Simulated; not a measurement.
# Br8SbI3, r2SCAN: a self-consistent calculation at fixed positions

Program: an electronic-structure code (development build), plane waves with its own PAW datasets. The cell is a known structure type with other elements put in, at an estimated volume, with no exact symmetry. It was generated, and needn't be a real material.

## Input

Lengths are in Å, energies in eV and positions fractional. Keys for the starting density, mixing and convergence are left out.

```yaml
crystal:
  lattice:
    - [7.2060971, -0.20545706, -0.05612223]
    - [0.85472232, 7.20109433, -0.20941347]
    - [0.92486671, -0.16686229, 7.59584717]
  atoms:
    - { symbol: Br, position: [0.482635, 0.230668, 0.908438] }
    - { symbol: Br, position: [0.523425, 0.741106, 0.076914] }
    - { symbol: Br, position: [0.822681, 0.179054, 0.456275] }
    - { symbol: Br, position: [0.159211, 0.76228, 0.493524] }
    - { symbol: Br, position: [0.736442, 0.684246, 0.43594] }
    - { symbol: Br, position: [0.257857, 0.29256, 0.578459] }
    - { symbol: Sb, position: [0.98966, 0.483809, 0.518897] }
    - { symbol: I, position: [0.967136, 0.005127, 0.003233] }
    - { symbol: I, position: [0.677153, 0.178133, 0.131896] }
    - { symbol: I, position: [0.33803, 0.775421, 0.839503] }
    - { symbol: Br, position: [0.129519, 0.467572, 0.191072] }
    - { symbol: Br, position: [0.872563, 0.553643, 0.779825] }
kpoints:
  mp_grid: { grid: [3, 3, 3], shift: [0.0, 0.5, 0.0] }
magnetization:
  spin_polarized: false
scf:
  occupations: { method: fermi_dirac, width: 0.014 }
  lower_state_search: "off"
hamiltonian:
  pseudopotentials: { kind: paw }
  xc: r2scan
basis:
  ecutwfc: 500
```

## Result

- Free energy: -51424.4926 eV per cell, -4285.3744 eV per atom (its zero depends on the PAW datasets)
- Energy extrapolated to zero smearing: -51424.4926 eV per cell
- Valence electrons: 122
- k-points at the start of the run: 14
- Spin: not polarised

Electrons near each atom are the smooth valence density's integral over a sphere (radii in Å: Br 1.40, Sb 1.40, I 1.40). The spheres may overlap, only waves up to 11 Å⁻¹ are summed, and the values aren't ionic charges.

| Atom | Electrons |
|---|---|
| Br 1 | 6.18 |
| Br 2 | 6.15 |
| Br 3 | 6.11 |
| Br 4 | 6.18 |
| Br 5 | 6.22 |
| Br 6 | 6.19 |
| Sb 7 | 13.67 |
| I 8 | 15.18 |
| I 9 | 15.25 |
| I 10 | 15.08 |
| Br 11 | 6.12 |
| Br 12 | 6.48 |

Long-wave Fourier components of the smooth valence density, as its integral over the cell times exp(-iG·r), in electrons:

| h k l | d, Å | Re | Im |
|---|---|---|---|
| 0 0 1 | 7.596 | 11.5 | 2.29 |
| 0 1 0 | 7.218 | -1.08 | 0.71 |
| 1 0 0 | 7.130 | 15.0 | 5.01 |
| 1 0 1 | 5.533 | 0.38 | 1.81 |
| 0 1 -1 | 5.359 | 44.3 | 3.40 |
| 1 1 0 | 5.330 | 10.6 | 4.36 |
| 0 1 1 | 5.114 | 14.0 | -4.97 |
| 1 0 -1 | 4.918 | -34.6 | 4.73 |
| 1 -1 0 | 4.849 | -25.5 | 8.82 |
| 1 1 1 | 4.477 | 43.4 | 3.46 |
| 1 -1 1 | 4.310 | 14.1 | 4.83 |
| 1 1 -1 | 4.258 | 16.2 | 7.00 |
| 1 -1 -1 | 3.895 | -0.70 | 6.42 |
| 0 0 2 | 3.798 | 25.2 | -3.00 |

This state isn't known to be the ground state.
